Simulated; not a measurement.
# Cl6Ga2, a composed functional: a self-consistent calculation at fixed positions

Program: an electronic-structure code (development build), plane waves with its own PAW datasets. The cell matches entry 8103997 of the Crystallography Open Database, at 1.016 times its volume per atom.

## Input

Lengths are in Å, energies in eV and positions fractional. Keys for the starting density, mixing and convergence are left out.

```yaml
crystal:
  lattice:
    - [6.00631635, 3.44604106, 0.0]
    - [6.00631635, -3.44604106, 0.0]
    - [4.13521911, 0.0, -5.7568843]
  atoms:
    - { symbol: Cl, position: [0.7369, 0.2631, 0.0] }
    - { symbol: Cl, position: [0.2631, 0.7369, 0.0] }
    - { symbol: Cl, position: [0.30765, 0.30765, 0.5591] }
    - { symbol: Cl, position: [0.69235, 0.69235, 0.4409] }
    - { symbol: Cl, position: [0.17873, 0.17873, 0.1953] }
    - { symbol: Cl, position: [0.82127, 0.82127, 0.8047] }
    - { symbol: Ga, position: [0.34131, 0.34131, 0.23002] }
    - { symbol: Ga, position: [0.65869, 0.65869, 0.76998] }
kpoints:
  mp_grid: { grid: [3, 3, 3], shift: [0.0, 0.0, 0.5] }
magnetization:
  spin_polarized: false
scf:
  occupations: { method: fermi_dirac }
  lower_state_search: "off"
hamiltonian:
  pseudopotentials: { kind: paw }
  xc:
    exchange: { pbe: { weight: 1.0, kappa: 0.934, mu: 0.1497 } }
    correlation: pbesol
basis:
  ecutwfc: 420
```

## Result

- Free energy: -13927.2681 eV per cell, -1740.9085 eV per atom (its zero depends on the PAW datasets)
- Energy extrapolated to zero smearing: -13927.2681 eV per cell
- Valence electrons: 68
- k-points at the start of the run: 10
- Spin: not polarised

Electrons near each atom are the smooth valence density's integral over a sphere (radii in Å: Cl 1.28, Ga 1.40). The spheres may overlap, only waves up to 11 Å⁻¹ are summed, and the values aren't ionic charges.

| Atom | Electrons |
|---|---|
| Cl 1 | 6.23 |
| Cl 2 | 6.23 |
| Cl 3 | 6.23 |
| Cl 4 | 6.23 |
| Cl 5 | 6.24 |
| Cl 6 | 6.24 |
| Ga 7 | 12.44 |
| Ga 8 | 12.44 |

Long-wave Fourier components of the smooth valence density, as its integral over the cell times exp(-iG·r), in electrons:

| h k l | d, Å | Re | Im |
|---|---|---|---|
| 0 0 1 | 5.757 | 7.34 | 0.00 |
| 1 1 1 | 5.712 | 24.9 | 0.00 |
| 0 1 0 | 5.629 | -12.3 | 0.00 |
| 1 0 0 | 5.629 | -12.3 | 0.00 |
| 1 0 1 | 4.941 | -21.0 | 0.00 |
| 0 1 1 | 4.941 | -21.0 | 0.00 |
| 1 1 0 | 4.878 | -13.1 | 0.00 |
| 1 1 2 | 3.544 | 19.4 | 0.00 |
| 0 1 -1 | 3.481 | 22.3 | 0.00 |
| 1 0 -1 | 3.481 | 22.3 | 0.00 |
| 1 2 1 | 3.462 | -10.3 | 0.00 |
| 2 1 1 | 3.462 | -10.3 | 0.00 |
| 1 -1 0 | 3.446 | 27.5 | 0.00 |
| 0 1 2 | 3.006 | -7.54 | 0.00 |

This state isn't known to be the ground state.
